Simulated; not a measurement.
# SnB2O5Mg, r2SCAN: a self-consistent calculation at fixed positions

Program: an electronic-structure code (development build), plane waves with its own PAW datasets. The cell is a crystal's, with a point defect. It was generated, and needn't be a real material.

## Input

Lengths are in Å, energies in eV and positions fractional. Keys for the starting density, mixing and convergence are left out.

```yaml
crystal:
  lattice:
    - [2.314103, 3.988446, -0.000307]
    - [-2.305127, 3.983264, -0.003008]
    - [-2.305264, 1.324, 4.886369]
  atoms:
    - { symbol: Sn, position: [0.480154, 0.009931, 0.489075] }
    - { symbol: B, position: [0.279423, 0.445808, 0.816437] }
    - { symbol: B, position: [0.731131, 0.545212, 0.173576] }
    - { symbol: O, position: [0.528233, 0.232721, 0.729509] }
    - { symbol: O, position: [0.237342, 0.780227, 0.740218] }
    - { symbol: O, position: [0.97294, 0.502361, 0.74108] }
    - { symbol: O, position: [0.48969, 0.752206, 0.271725] }
    - { symbol: O, position: [0.021147, 0.488147, 0.268089] }
    - { symbol: Mg, position: [0.010456, 0.993563, 0.993042] }
kpoints:
  mp_grid: { grid: [5, 5, 4], shift: [0.5, 0.5, 0.5] }
magnetization:
  spin_polarized: false
scf:
  occupations: { method: fermi_dirac, width: 0.0224 }
  lower_state_search: "off"
hamiltonian:
  pseudopotentials: { kind: paw }
  xc: r2scan
basis:
  ecutwfc: 500
```

## Result

- Free energy: -11123.5229 eV per cell, -1235.9470 eV per atom (its zero depends on the PAW datasets)
- Energy extrapolated to zero smearing: -11123.5229 eV per cell
- Valence electrons: 60
- k-points at the start of the run: 50
- Spin: not polarised

Electrons near each atom are the smooth valence density's integral over a sphere (radii in Å: Sn 1.40, B 1.15, O 0.95, Mg 1.40). The spheres may overlap, only waves up to 11 Å⁻¹ are summed, and the values aren't ionic charges.

| Atom | Electrons |
|---|---|
| Sn 1 | 12.57 |
| B 2 | 5.95 |
| B 3 | 4.79 |
| O 4 | 6.00 |
| O 5 | 6.03 |
| O 6 | 5.99 |
| O 7 | 5.98 |
| O 8 | 6.05 |
| Mg 9 | 9.37 |

Long-wave Fourier components of the smooth valence density, as its integral over the cell times exp(-iG·r), in electrons:

| h k l | d, Å | Re | Im |
|---|---|---|---|
| 0 0 1 | 4.888 | -3.36 | 5.15 |
| 1 0 0 | 3.860 | -1.83 | -5.83 |
| 0 1 1 | 3.851 | 2.98 | 1.65 |
| 1 1 0 | 3.847 | -6.51 | -1.85 |
| 1 0 -1 | 3.511 | 11.8 | -0.41 |
| 0 1 0 | 3.509 | 5.37 | 4.08 |
| 1 1 1 | 3.501 | 6.07 | 6.11 |
| 1 0 1 | 2.704 | 18.0 | 2.01 |
| 1 1 -1 | 2.700 | 23.1 | -4.87 |
| 0 1 2 | 2.699 | 20.9 | -2.77 |
| 0 0 2 | 2.444 | -7.21 | 1.43 |
| 0 1 -1 | 2.365 | -3.89 | -0.48 |
| 1 0 -2 | 2.365 | -1.51 | 2.05 |
| 1 1 2 | 2.361 | 3.97 | -1.25 |

This state isn't known to be the ground state.
